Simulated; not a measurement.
# Zr4C2S2, a composed functional: a self-consistent calculation at fixed positions

Program: an electronic-structure code (development build), plane waves with its own PAW datasets. The cell is strained, with displaced atoms. It was generated, and needn't be a real material.

## Input

Lengths are in Å, energies in eV and positions fractional. Keys for the starting density, mixing and convergence are left out.

```yaml
crystal:
  lattice:
    - [1.664157, 2.89226, -0.015077]
    - [-1.592882, 2.851109, 0.0168]
    - [-0.11367, 0.003547, 12.170362]
  atoms:
    - { symbol: Zr, position: [0.34697, 0.330539, 0.098576] }
    - { symbol: Zr, position: [0.663235, 0.660405, 0.597112] }
    - { symbol: Zr, position: [0.332287, 0.334335, 0.403353] }
    - { symbol: Zr, position: [0.668161, 0.665804, 0.897706] }
    - { symbol: C, position: [0.998123, 0.014406, 0.994448] }
    - { symbol: C, position: [0.01579, 0.992397, 0.500642] }
    - { symbol: S, position: [0.675189, 0.673464, 0.24925] }
    - { symbol: S, position: [0.342972, 0.324049, 0.749047] }
kpoints:
  mp_grid: { grid: [6, 6, 2], shift: [0.0, 0.0, 0.5] }
magnetization:
  spin_polarized: false
scf:
  occupations: { method: gaussian, width: 0.1123 }
  lower_state_search: "off"
hamiltonian:
  pseudopotentials: { kind: paw }
  xc: { exchange: { slater: 0.26, b88: 0.74 }, correlation: pbe }
basis:
  ecutwfc: 420
```

## Result

- Free energy: -18911.5519 eV per cell, -2363.9440 eV per atom (its zero depends on the PAW datasets)
- Energy extrapolated to zero smearing: -18911.5468 eV per cell
- Valence electrons: 68
- k-points at the start of the run: 36
- Spin: not polarised

Electrons near each atom are the smooth valence density's integral over a sphere (radii in Å: Zr 1.40, C 1.06, S 1.32). The spheres may overlap, only waves up to 11 Å⁻¹ are summed, and the values aren't ionic charges.

| Atom | Electrons |
|---|---|
| Zr 1 | 10.39 |
| Zr 2 | 10.49 |
| Zr 3 | 10.46 |
| Zr 4 | 10.48 |
| C 5 | 4.00 |
| C 6 | 4.05 |
| S 7 | 5.59 |
| S 8 | 5.62 |

Long-wave Fourier components of the smooth valence density, as the integral over the cell of the density times exp(-iG·r), in electrons:

| h k l | d, Å | Re | Im |
|---|---|---|---|
| 0 0 1 | 12.169 | -0.31 | 0.39 |
| 0 0 2 | 6.084 | 10.2 | 0.24 |
| 0 0 3 | 4.056 | -1.03 | 0.18 |
| 0 0 4 | 3.042 | -8.53 | 0.02 |
| 1 1 0 | 2.871 | -8.64 | -0.15 |
| 1 0 0 | 2.863 | -9.48 | 0.15 |
| 0 1 0 | 2.802 | -8.67 | -0.26 |
| 1 0 -1 | 2.797 | 6.68 | 0.54 |
| 1 1 1 | 2.795 | 7.35 | 0.44 |
| 1 1 -1 | 2.794 | -7.19 | 0.06 |
| 1 0 1 | 2.777 | -6.93 | 0.48 |
| 0 1 1 | 2.741 | -6.39 | -0.41 |
| 0 1 -1 | 2.721 | 6.90 | -0.21 |
| 1 0 -2 | 2.607 | 2.68 | -1.06 |

This state isn't known to be the ground state.
